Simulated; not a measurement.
# Ba2S2, a composed functional: a self-consistent calculation at fixed positions

Program: an electronic-structure code (development build), plane waves with its own PAW datasets. The cell is a known structure type with other elements put in, at an estimated volume. It was generated, and needn't be a real material.

## Input

Lengths are in Å, energies in eV and positions fractional. Keys for the starting density, mixing and convergence are left out.

```yaml
crystal:
  lattice:
    - [2.240079, 3.879928, 0.0]
    - [-2.240079, 3.879928, 0.0]
    - [0.0, 0.0, 7.15521]
  atoms:
    - { symbol: Ba, position: [0.3333, 0.3334, 0.0] }
    - { symbol: Ba, position: [0.6666, 0.6667, 0.5] }
    - { symbol: S, position: [0.3333, 0.3334, 0.3813] }
    - { symbol: S, position: [0.6666, 0.6667, 0.8813] }
kpoints:
  mp_grid: { grid: [3, 3, 2], shift: [0, 0, 0] }
magnetization:
  spin_polarized: false
scf:
  occupations: { method: fermi_dirac }
hamiltonian:
  pseudopotentials: { kind: paw }
  xc:
    exchange: pbe
    correlation: pbe
    exx: { coeff: 0.399, omega: 0.278 }
basis:
  ecutwfc: 420
```

## Result

The hybrid ran on the mesh above. Its free energy and density were then corrected to a 5×5×3 mesh, by adding the change that a PBE run showed between the two meshes.

- Free energy: -13726.4816 eV per cell, -3431.6204 eV per atom (its zero depends on the PAW datasets)
- Valence electrons: 32
- k-points at the start of the run: 8
- Spin: not polarised

Electrons near each atom are the smooth valence density's integral over a sphere (radii in Å: Ba 1.40, S 1.32). The spheres may overlap, only waves up to 11 Å⁻¹ are summed, and the values aren't ionic charges.

| Atom | Electrons |
|---|---|
| Ba 1 | 7.56 |
| Ba 2 | 7.56 |
| S 3 | 5.61 |
| S 4 | 5.61 |

Long-wave Fourier components of the smooth valence density, as its integral over the cell times exp(-iG·r), in electrons:

| h k l | d, Å | Re | Im |
|---|---|---|---|
| 0 1 0 | 3.880 | -9.06 | 0.00 |
| 1 0 0 | 3.880 | -9.06 | 0.00 |
| 1 1 0 | 3.880 | -9.06 | 0.00 |
| 0 0 2 | 3.578 | 9.73 | 7.27 |
| 0 1 1 | 3.411 | -3.99 | -3.14 |
| 0 1 -1 | 3.411 | 3.99 | -3.14 |
| 1 0 1 | 3.411 | -3.99 | -3.14 |
| 1 0 -1 | 3.411 | 3.99 | -3.14 |
| 1 1 1 | 3.411 | 3.99 | 3.14 |
| 1 1 -1 | 3.411 | -3.99 | 3.14 |
| 0 1 2 | 2.630 | -2.84 | -2.01 |
| 0 1 -2 | 2.630 | -2.84 | 2.02 |
| 1 0 2 | 2.630 | -2.84 | -2.02 |
| 1 0 -2 | 2.630 | -2.84 | 2.01 |

This state isn't known to be the ground state.
